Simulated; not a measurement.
# NaCd4As3, r2SCAN0: a self-consistent calculation at fixed positions

Program: an electronic-structure code (development build), plane waves with its own PAW datasets. The cell is strained, with displaced atoms. It was generated, and needn't be a real material.

## Input

Lengths are in Å, energies in eV and positions fractional. Keys for the starting density, mixing and convergence are left out.

```yaml
crystal:
  lattice:
    - [2.258899, 3.856933, -0.041161]
    - [-2.246769, 3.849929, -0.0329]
    - [-0.024863, -2.67672, 11.305298]
  atoms:
    - { symbol: Na, position: [0.55858, 0.429498, 0.48706] }
    - { symbol: Cd, position: [0.108021, 0.110585, 0.303514] }
    - { symbol: Cd, position: [0.860534, 0.884817, 0.729328] }
    - { symbol: Cd, position: [0.352805, 0.240774, 0.89485] }
    - { symbol: Cd, position: [0.691187, 0.728425, 0.080222] }
    - { symbol: As, position: [0.308107, 0.230141, 0.684807] }
    - { symbol: As, position: [0.710593, 0.763777, 0.362771] }
    - { symbol: As, position: [0.030902, 0.989666, 0.000679] }
kpoints:
  mp_grid: { grid: [3, 3, 1], shift: [0, 0, 0] }
magnetization:
  spin_polarized: false
scf:
  occupations: { method: cold, width: 0.0244 }
hamiltonian:
  pseudopotentials: { kind: paw }
  xc: r2scan0
basis:
  ecutwfc: 500
```

## Result

The hybrid ran on the mesh above. Its free energy and density were then corrected to a 5×5×2 mesh, by adding the change that an r2SCAN run showed between the two meshes.

- Free energy: -49151.1954 eV per cell, -6143.8994 eV per atom (its zero depends on the PAW datasets)
- Valence electrons: 134
- k-points at the start of the run: 5
- Spin: not polarised

Electrons near each atom are the smooth valence density's integral over a sphere (radii in Å: Na 1.40, Cd 1.40, As 1.40). The spheres may overlap, only waves up to 11 Å⁻¹ are summed, and the values aren't ionic charges.

| Atom | Electrons |
|---|---|
| Na 1 | 8.30 |
| Cd 2 | 18.80 |
| Cd 3 | 18.97 |
| Cd 4 | 18.83 |
| Cd 5 | 18.66 |
| As 6 | 14.49 |
| As 7 | 14.19 |
| As 8 | 14.15 |

Long-wave Fourier components of the smooth valence density, as its integral over the cell times exp(-iG·r), in electrons:

| h k l | d, Å | Re | Im |
|---|---|---|---|
| 0 0 1 | 11.279 | 13.8 | 4.95 |
| 0 0 2 | 5.639 | -7.10 | 13.2 |
| 1 0 0 | 3.864 | 4.64 | 5.01 |
| 0 1 0 | 3.856 | 29.8 | -2.09 |
| 1 1 -1 | 3.836 | 35.7 | 8.19 |
| 1 0 -1 | 3.806 | -8.15 | 2.32 |
| 0 1 -1 | 3.791 | -6.23 | 1.14 |
| 0 0 3 | 3.760 | 38.7 | -19.1 |
| 1 1 0 | 3.741 | -27.3 | 1.29 |
| 1 1 -2 | 3.532 | 12.9 | -6.23 |
| 0 1 1 | 3.521 | 25.9 | 6.73 |
| 1 0 1 | 3.521 | 16.0 | -8.68 |
| 1 0 -2 | 3.394 | -28.0 | 6.80 |
| 0 1 -2 | 3.378 | -32.5 | 0.18 |

This state isn't known to be the ground state.
